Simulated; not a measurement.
# IrIn3S, HSE06: a self-consistent calculation at fixed positions

Program: an electronic-structure code (development build), plane waves with its own PAW datasets. The cell is a known structure type with other elements put in, at an estimated volume. It was generated, and needn't be a real material.

## Input

Lengths are in Å, energies in eV and positions fractional. Keys for the starting density, mixing and convergence are left out.

```yaml
crystal:
  lattice:
    - [4.711839, 0.0, 0.0]
    - [0.0, 4.711839, 0.0]
    - [0.0, 0.0, 4.711839]
  atoms:
    - { symbol: Ir, position: [0.0, 0.0, 0.0], spin: 1.0 }
    - { symbol: In, position: [0.0, 0.5, 0.5] }
    - { symbol: In, position: [0.5, 0.0, 0.5] }
    - { symbol: In, position: [0.5, 0.5, 0.0] }
    - { symbol: S, position: [0.5, 0.5, 0.5] }
kpoints:
  mp_grid: { grid: [2, 2, 2], shift: [0, 0, 0] }
magnetization:
  spin_polarized: true
scf:
  occupations: { method: fermi_dirac }
hamiltonian:
  pseudopotentials: { kind: paw }
  xc: hse06
basis:
  ecutwfc: 420
```

## Result

The hybrid ran on the mesh above. Its free energy and density were then corrected to a 4×4×4 mesh, by adding the change that a PBE run showed between the two meshes.

- Free energy: -29639.4186 eV per cell, -5927.8837 eV per atom (its zero depends on the PAW datasets)
- Valence electrons: 62
- k-points at the start of the run: 4
- Spin: collinear, with every site's spin moment under 0.01 μB

Electrons near each atom are the smooth valence density's integral over a sphere (radii in Å: Ir 1.40, In 1.40, S 1.32). The spheres may overlap, only waves up to 11 Å⁻¹ are summed, and the values aren't ionic charges.

| Atom | Electrons |
|---|---|
| Ir 1 | 15.58 |
| In 2 | 11.60 |
| In 3 | 11.60 |
| In 4 | 11.60 |
| S 5 | 6.07 |

Long-wave Fourier components of the smooth valence density, as its integral over the cell times exp(-iG·r), in electrons:

| h k l | d, Å | Re | Im |
|---|---|---|---|
| 0 0 1 | 4.712 | -0.68 | 0.00 |
| 0 1 0 | 4.712 | -0.68 | 0.00 |
| 1 0 0 | 4.712 | -0.68 | 0.00 |
| 0 1 1 | 3.332 | 5.83 | 0.00 |
| 0 1 -1 | 3.332 | 5.83 | 0.00 |
| 1 0 1 | 3.332 | 5.83 | 0.00 |
| 1 0 -1 | 3.332 | 5.83 | 0.00 |
| 1 1 0 | 3.332 | 5.83 | 0.00 |
| 1 -1 0 | 3.332 | 5.83 | 0.00 |
| 1 1 1 | 2.720 | 27.3 | 0.00 |
| 1 1 -1 | 2.720 | 27.3 | 0.00 |
| 1 -1 1 | 2.720 | 27.3 | 0.00 |
| 1 -1 -1 | 2.720 | 27.3 | 0.00 |
| 0 0 2 | 2.356 | 26.8 | 0.00 |

This state isn't known to be the ground state.
